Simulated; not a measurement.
# As4Pa2, PBE: a self-consistent calculation at fixed positions

Program: an electronic-structure code (development build), plane waves with its own PAW datasets. The cell is strained, with displaced atoms. It was generated, and needn't be a real material.

## Input

Lengths are in Å, energies in eV and positions fractional. Keys for the starting density, mixing and convergence are left out.

```yaml
crystal:
  lattice:
    - [3.964449, -0.12853, 0.000139]
    - [-0.12853, 4.016714, 0.089022]
    - [0.000286, 0.182329, 7.879212]
  atoms:
    - { symbol: As, position: [0.068432, 0.500439, 0.314697] }
    - { symbol: As, position: [0.506163, 0.053068, 0.663867] }
    - { symbol: As, position: [0.033599, 0.984, 0.9918] }
    - { symbol: As, position: [0.436983, 0.362028, 0.982202] }
    - { symbol: Pa, position: [0.018987, 0.462218, 0.737043] }
    - { symbol: Pa, position: [0.479584, 0.027996, 0.243542] }
kpoints:
  mp_grid: { grid: [5, 5, 3], shift: [0.0, 0.0, 0.5] }
magnetization:
  spin_polarized: false
scf:
  occupations: { method: fermi_dirac, width: 0.0207 }
  lower_state_search: "off"
hamiltonian:
  pseudopotentials: { kind: paw }
  xc: pbe
basis:
  ecutwfc: 420
```

## Result

- Free energy: -46720.8844 eV per cell, -7786.8141 eV per atom (its zero depends on the PAW datasets)
- Energy extrapolated to zero smearing: -46720.8806 eV per cell
- Valence electrons: 86
- k-points at the start of the run: 38
- Spin: not polarised

Electrons near each atom are the smooth valence density's integral over a sphere (radii in Å: As 1.40, Pa 1.40). The spheres may overlap, only waves up to 11 Å⁻¹ are summed, and the values aren't ionic charges.

| Atom | Electrons |
|---|---|
| As 1 | 14.37 |
| As 2 | 14.38 |
| As 3 | 14.71 |
| As 4 | 14.95 |
| Pa 5 | 9.96 |
| Pa 6 | 10.04 |

Long-wave Fourier components of the smooth valence density, as its integral over the cell times exp(-iG·r), in electrons:

| h k l | d, Å | Re | Im |
|---|---|---|---|
| 0 0 1 | 7.873 | 14.7 | 1.39 |
| 0 1 0 | 4.007 | 3.55 | -14.7 |
| 1 0 0 | 3.958 | -0.41 | -13.3 |
| 0 0 2 | 3.937 | -4.44 | 0.23 |
| 0 1 1 | 3.639 | 8.18 | 1.50 |
| 1 0 1 | 3.540 | -2.50 | -12.3 |
| 1 0 -1 | 3.533 | 5.81 | 2.40 |
| 0 1 -1 | 3.508 | -0.81 | -12.6 |
| 1 -1 0 | 2.911 | -8.54 | -6.10 |
| 0 1 2 | 2.874 | 4.20 | -18.6 |
| 1 0 2 | 2.794 | 3.39 | 11.8 |
| 1 0 -2 | 2.788 | -4.96 | -15.6 |
| 1 -1 -1 | 2.759 | 21.8 | -9.20 |
| 0 1 -2 | 2.747 | 7.23 | 12.1 |

This state isn't known to be the ground state.
